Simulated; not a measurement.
# InAg2Y, PBE with spin-orbit coupling: a self-consistent calculation at fixed positions

Program: an electronic-structure code (development build), plane waves with its own PAW datasets. The cell is a known structure type with other elements put in, then strained and with its atoms displaced. It was generated, and needn't be a real material.

## Input

Lengths are in Å, energies in eV and positions fractional. Keys for the starting density, mixing and convergence are left out.

```yaml
crystal:
  lattice:
    - [0.02633, 3.389667, 3.36063]
    - [3.425073, 0.007087, 3.379873]
    - [3.44338, 3.427217, -0.01122]
  atoms:
    - { symbol: In, position: [0.996391, 0.005089, 0.982699] }
    - { symbol: Ag, position: [0.247538, 0.263838, 0.24173] }
    - { symbol: Ag, position: [0.746763, 0.760865, 0.74354] }
    - { symbol: "Y", position: [0.509781, 0.486005, 0.496375] }
kpoints:
  mp_grid: { grid: [5, 5, 5], shift: [0.5, 0.0, 0.5] }
magnetization:
  noncollinear: true
  spin_orbit: true
scf:
  occupations: { method: fermi_dirac }
hamiltonian:
  pseudopotentials: { kind: paw_fr }
  xc: pbe
basis:
  ecutwfc: 420
```

## Result

- Free energy: -24636.3045 eV per cell, -6159.0761 eV per atom (its zero depends on the PAW datasets)
- Energy extrapolated to zero smearing: -24636.2785 eV per cell
- Valence electrons: 62
- k-points at the start of the run: 63
- Spin: spinor wavefunctions, with every site's spin moment under 0.01 μB

Electrons near each atom are the smooth valence density's integral over a sphere (radii in Å: In 1.40, Ag 1.40, Y 1.40). The spheres may overlap, only waves up to 11 Å⁻¹ are summed, and the values aren't ionic charges.

| Atom | Electrons |
|---|---|
| In 1 | 11.57 |
| Ag 2 | 18.20 |
| Ag 3 | 18.20 |
| Y 4 | 8.98 |

Long-wave Fourier components of the smooth valence density, as the integral over the cell of the density times exp(-iG·r), in electrons:

| h k l | d, Å | Re | Im |
|---|---|---|---|
| 0 0 1 | 3.952 | 2.54 | 0.86 |
| 1 1 1 | 3.935 | 2.57 | 0.58 |
| 0 1 0 | 3.924 | 2.17 | -0.88 |
| 1 0 0 | 3.895 | 2.37 | 0.63 |
| 0 1 1 | 3.421 | -13.1 | 2.19 |
| 1 0 1 | 3.405 | -13.1 | -0.90 |
| 1 1 0 | 3.376 | -13.0 | 1.72 |
| 1 1 2 | 2.429 | 30.8 | 2.22 |
| 0 1 -1 | 2.408 | 30.4 | -3.16 |
| 1 2 1 | 2.406 | 30.5 | -0.96 |
| 1 0 -1 | 2.400 | 30.5 | -1.42 |
| 1 -1 0 | 2.397 | 30.4 | 1.73 |
| 2 1 1 | 2.386 | 30.3 | 0.77 |
| 0 1 2 | 2.067 | 1.81 | 0.50 |

This state isn't known to be the ground state.
